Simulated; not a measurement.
# TiSe, PBE: a self-consistent calculation at fixed positions

Program: an electronic-structure code (development build), plane waves with its own PAW datasets. The cell is a known structure type with other elements put in, at an estimated volume. It was generated, and needn't be a real material.

## Input

Lengths are in Å, energies in eV and positions fractional. Keys for the starting density, mixing and convergence are left out.

```yaml
crystal:
  lattice:
    - [0.0, 2.76242828, 2.76242828]
    - [2.76242828, 0.0, 2.76242828]
    - [2.76242828, 2.76242828, 0.0]
  atoms:
    - { symbol: Ti, position: [0.0, 0.0, 0.0], spin: -1.0 }
    - { symbol: Se, position: [0.5, 0.5, 0.5] }
kpoints:
  mp_grid: { grid: [6, 6, 6], shift: [0.0, 0.0, 0.0] }
magnetization:
  spin_polarized: true
scf:
  occupations: { method: fermi_dirac, width: 0.014 }
hamiltonian:
  pseudopotentials: { kind: paw }
  xc: pbe
basis:
  ecutwfc: 420
```

## Result

- Free energy: -7970.2170 eV per cell, -3985.1085 eV per atom (its zero depends on the PAW datasets)
- Valence electrons: 28
- Spin: collinear
- Total spin moment of the cell: about -1.4 μB

Electrons near each atom are the smooth valence density's integral over a sphere (radii in Å: Ti 1.40, Se 1.40). The spheres may overlap, only waves up to 11 Å⁻¹ are summed, and the values aren't ionic charges. The spin moments are the program's own, from other spheres that don't overlap.

| Atom | Electrons | Spin moment, μB |
|---|---|---|
| Ti 1 | 10.62 | -1.15 |
| Se 2 | 15.14 | 0.01 |

Long-wave Fourier components of the smooth valence density, as the integral over the cell of the density times exp(-iG·r), in electrons:

| h k l | d, Å | Re | Im |
|---|---|---|---|
| 0 0 1 | 3.190 | -3.70 | 0.00 |
| 0 1 0 | 3.190 | -3.70 | 0.00 |
| 1 0 0 | 3.190 | -3.70 | 0.00 |
| 1 1 1 | 3.190 | -3.70 | 0.00 |
| 0 1 1 | 2.762 | 17.1 | 0.00 |
| 1 0 1 | 2.762 | 17.1 | 0.00 |
| 1 1 0 | 2.762 | 17.1 | 0.00 |
| 1 2 1 | 1.953 | 12.3 | 0.00 |
| 2 1 1 | 1.953 | 12.3 | 0.00 |
| 0 1 -1 | 1.953 | 12.3 | 0.00 |
| 1 0 -1 | 1.953 | 12.3 | 0.00 |
| 1 1 2 | 1.953 | 12.3 | 0.00 |
| 1 -1 0 | 1.953 | 12.3 | 0.00 |
| 0 1 2 | 1.666 | -2.61 | 0.00 |

This state isn't known to be the ground state.
